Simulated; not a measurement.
# O3PbTi, PBE +U with spin-orbit coupling: a self-consistent calculation at fixed positions

Program: an electronic-structure code (development build), plane waves with its own PAW datasets. The cell is strained, with displaced atoms. It was generated, and needn't be a real material.

## Input

Lengths are in Å, energies in eV and positions fractional. Keys for the starting density, mixing and convergence are left out.

```yaml
crystal:
  lattice:
    - [3.93535724, -0.07949302, 0.04428209]
    - [-0.07949302, 3.97765925, -0.03893575]
    - [0.0469012, -0.04123864, 4.07463711]
  atoms:
    - { symbol: O, position: [0.50214284, 0.99981376, 0.61652903] }
    - { symbol: O, position: [0.00156114, 0.50050164, 0.61581514] }
    - { symbol: O, position: [0.49897601, 0.49374978, 0.13517589] }
    - { symbol: Pb, position: [0.00122229, 0.00601087, 0.99948478] }
    - { symbol: Ti, position: [0.49704109, 0.50140334, 0.53467561], spin: 1, spin_axis: [0.01151, -0.01012, 0.99988] }
kpoints:
  mp_grid: { grid: [5, 5, 5], shift: [0.5, 0.0, 0.5] }
magnetization:
  noncollinear: true
  spin_orbit: true
scf:
  occupations: { method: gaussian, width: 0.1246 }
hamiltonian:
  pseudopotentials: { kind: paw_fr }
  xc: pbe
  hubbard:
    projectors: all-electron-ortho-atomic
    sites: [{ species: Ti, l: d, u_eff: 6.99 }]
basis:
  ecutwfc: 420
```

## Result

- Free energy: -16144.6541 eV per cell, -3228.9308 eV per atom (its zero depends on the PAW datasets)
- Energy extrapolated to zero smearing: -16144.6541 eV per cell
- Valence electrons: 44
- k-points at the start of the run: 125
- Spin: spinor wavefunctions, with every site's spin moment under 0.01 μB

Electrons near each atom are the smooth valence density's integral over a sphere (radii in Å: O 0.95, Pb 1.40, Ti 1.40). The spheres may overlap, only waves up to 11 Å⁻¹ are summed, and the values aren't ionic charges.

| Atom | Electrons |
|---|---|
| O 1 | 5.72 |
| O 2 | 5.73 |
| O 3 | 5.84 |
| Pb 4 | 11.86 |
| Ti 5 | 12.28 |

Eigenvalues of the Hubbard occupation matrices (spin and orbital together):

- Ti 5 3d: 0.10 0.10 0.18 0.18 0.19 0.19 0.25 0.25 0.32 0.32

Long-wave Fourier components of the smooth valence density, as the integral over the cell of the density times exp(-iG·r), in electrons:

| h k l | d, Å | Re | Im |
|---|---|---|---|
| 0 0 1 | 4.073 | -3.21 | 4.87 |
| 0 1 0 | 3.975 | -4.24 | -0.46 |
| 1 0 0 | 3.932 | -4.23 | -0.24 |
| 0 1 -1 | 2.873 | 11.1 | -2.31 |
| 1 0 1 | 2.861 | 10.9 | 1.87 |
| 1 -1 0 | 2.853 | 9.46 | 0.36 |
| 0 1 1 | 2.818 | 10.6 | 1.38 |
| 1 0 -1 | 2.798 | 10.6 | -1.75 |
| 1 1 0 | 2.741 | 9.09 | 0.07 |
| 1 -1 1 | 2.370 | 7.86 | -6.75 |
| 1 -1 -1 | 2.305 | 7.91 | 6.29 |
| 1 1 1 | 2.277 | 7.63 | -6.58 |
| 1 1 -1 | 2.272 | 7.50 | 6.07 |
| 0 0 2 | 2.037 | 9.02 | -11.4 |

This state isn't known to be the ground state.
